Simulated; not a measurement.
# O4Na2Cu2, PBE +U: a self-consistent calculation at fixed positions

Program: an electronic-structure code (development build), plane waves with its own PAW datasets. The cell matches entry 1527508 of the Crystallography Open Database, at 0.977 times its volume per atom.

## Input

Lengths are in Å, energies in eV and positions fractional. Keys for the starting density, mixing and convergence are left out.

```yaml
crystal:
  lattice:
    - [-1.36373137, 5.20554906, 0.0]
    - [6.81722798, -5.20554906, 0.0]
    - [-1.36484271, -0.03331039, 3.15228179]
  atoms:
    - { symbol: O, position: [0.0175, 0.7875, 0.92] }
    - { symbol: O, position: [0.5175, 0.2875, 0.92] }
    - { symbol: O, position: [0.4825, 0.7125, 0.08] }
    - { symbol: O, position: [0.9825, 0.2125, 0.08] }
    - { symbol: Na, position: [0.0, 0.5, 0.5] }
    - { symbol: Na, position: [0.5, 0.0, 0.5] }
    - { symbol: Cu, position: [0.0, 0.0, 0.0] }
    - { symbol: Cu, position: [0.5, 0.5, 0.0] }
kpoints:
  mp_grid: { grid: [6, 4, 6], shift: [0.0, 0.0, 0.0] }
magnetization:
  spin_polarized: false
scf:
  occupations: { method: tetrahedron }
hamiltonian:
  pseudopotentials: { kind: paw }
  xc: pbe
  hubbard:
    projectors: atomic
    sites:
      - { species: Cu, l: d, u_eff: 1.33 }
      - { species: O, l: p, u_eff: 7.0 }
basis:
  ecutwfc: 420
```

## Result

- Free energy: -18482.7770 eV per cell, -2310.3471 eV per atom (its zero depends on the PAW datasets)
- Valence electrons: 80
- k-points at the start of the run: 76
- Spin: not polarised

Electrons near each atom are the smooth valence density's integral over a sphere (radii in Å: O 0.95, Na 1.40, Cu 1.40). The spheres may overlap, only waves up to 11 Å⁻¹ are summed, and the values aren't ionic charges.

| Atom | Electrons |
|---|---|
| O 1 | 5.71 |
| O 2 | 5.71 |
| O 3 | 5.71 |
| O 4 | 5.71 |
| Na 5 | 8.48 |
| Na 6 | 8.48 |
| Cu 7 | 19.77 |
| Cu 8 | 19.77 |

Eigenvalues of the Hubbard occupation matrices (for one spin):

- O 1 2p: 0.86 0.87 0.98
- O 2 2p: 0.86 0.87 0.98
- O 3 2p: 0.86 0.87 0.98
- O 4 2p: 0.86 0.87 0.98
- Cu 7 3d: 0.69 0.99 0.99 0.99 0.99
- Cu 8 3d: 0.69 0.99 0.99 0.99 0.99

Long-wave Fourier components of the smooth valence density, as its integral over the cell times exp(-iG·r), in electrons:

| h k l | d, Å | Re | Im |
|---|---|---|---|
| 1 -1 0 | 5.205 | 20.9 | 0.00 |
| 0 0 1 | 3.152 | 31.9 | 0.00 |
| 1 -1 -1 | 2.709 | 33.8 | 0.00 |
| 1 -1 1 | 2.684 | 49.5 | 0.00 |
| 2 -2 0 | 2.603 | 23.4 | 0.00 |
| 0 2 -1 | 2.436 | 5.06 | 0.00 |
| 1 -3 0 | 2.435 | 5.06 | 0.00 |
| 1 -3 1 | 2.432 | 24.2 | 0.00 |
| 0 2 0 | 2.431 | 24.2 | 0.00 |
| 1 1 -1 | 2.034 | 43.3 | 0.00 |
| 2 -4 0 | 2.034 | 43.3 | 0.00 |
| 2 -4 1 | 2.026 | 16.3 | 0.00 |
| 1 1 0 | 2.026 | 16.3 | 0.00 |
| 2 -2 -1 | 2.018 | 0.25 | 0.00 |

This state isn't known to be the ground state.
